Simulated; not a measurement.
# S4TaMo2, a composed functional: a self-consistent calculation at fixed positions

Program: an electronic-structure code (development build), plane waves with its own PAW datasets. The cell is a known structure type with other elements put in, at an estimated volume. It was generated, and needn't be a real material.

## Input

Lengths are in Å, energies in eV and positions fractional. Keys for the starting density, mixing and convergence are left out.

```yaml
crystal:
  lattice:
    - [0.0, 3.308653, 0.0]
    - [6.082564, 0.0, 0.0]
    - [-2.738401, 1.654326, -5.958315]
  atoms:
    - { symbol: S, position: [0.3675, 0.9726, 0.265] }
    - { symbol: S, position: [0.6325, 0.0274, 0.735] }
    - { symbol: Ta, position: [0.0, 0.0, 0.0] }
    - { symbol: S, position: [0.8938, 0.4493, 0.2124] }
    - { symbol: S, position: [0.1062, 0.5507, 0.7876] }
    - { symbol: Mo, position: [0.2561, 0.6904, 0.4878] }
    - { symbol: Mo, position: [0.7439, 0.3096, 0.5122] }
kpoints:
  mp_grid: { grid: [6, 3, 3], shift: [0.0, 0.0, 0.5] }
magnetization:
  spin_polarized: false
scf:
  occupations: { method: fermi_dirac }
  lower_state_search: "off"
hamiltonian:
  pseudopotentials: { kind: paw }
  xc: { exchange: slater, correlation: pbe }
basis:
  ecutwfc: 420
```

## Result

- Free energy: -22608.2892 eV per cell, -3229.7556 eV per atom (its zero depends on the PAW datasets)
- Energy extrapolated to zero smearing: -22608.2208 eV per cell
- Valence electrons: 65
- k-points at the start of the run: 28
- Spin: not polarised

Electrons near each atom are the smooth valence density's integral over a sphere (radii in Å: S 1.32, Ta 1.40, Mo 1.40). The spheres may overlap, only waves up to 11 Å⁻¹ are summed, and the values aren't ionic charges.

| Atom | Electrons |
|---|---|
| S 1 | 5.49 |
| S 2 | 5.49 |
| Ta 3 | 11.46 |
| S 4 | 5.48 |
| S 5 | 5.48 |
| Mo 6 | 12.71 |
| Mo 7 | 12.71 |

Long-wave Fourier components of the smooth valence density, as its integral over the cell times exp(-iG·r), in electrons:

| h k l | d, Å | Re | Im |
|---|---|---|---|
| 0 0 1 | 5.958 | -11.5 | 0.00 |
| 0 1 0 | 5.527 | 2.21 | 0.00 |
| 0 1 -1 | 5.304 | 15.2 | 0.00 |
| 0 1 1 | 3.405 | 12.3 | 0.00 |
| 0 1 -2 | 3.250 | 3.67 | 0.00 |
| 1 0 0 | 3.188 | 6.97 | 0.00 |
| 1 0 1 | 3.188 | 6.97 | 0.00 |
| 0 2 -1 | 3.037 | 14.4 | 0.00 |
| 0 0 2 | 2.979 | 12.0 | 0.00 |
| 1 1 0 | 2.906 | 15.0 | 0.00 |
| 1 -1 1 | 2.906 | 15.0 | 0.00 |
| 0 2 0 | 2.763 | 3.35 | 0.00 |
| 0 2 -2 | 2.652 | -12.7 | 0.00 |
| 1 1 1 | 2.637 | -13.2 | 0.00 |

This state isn't known to be the ground state.
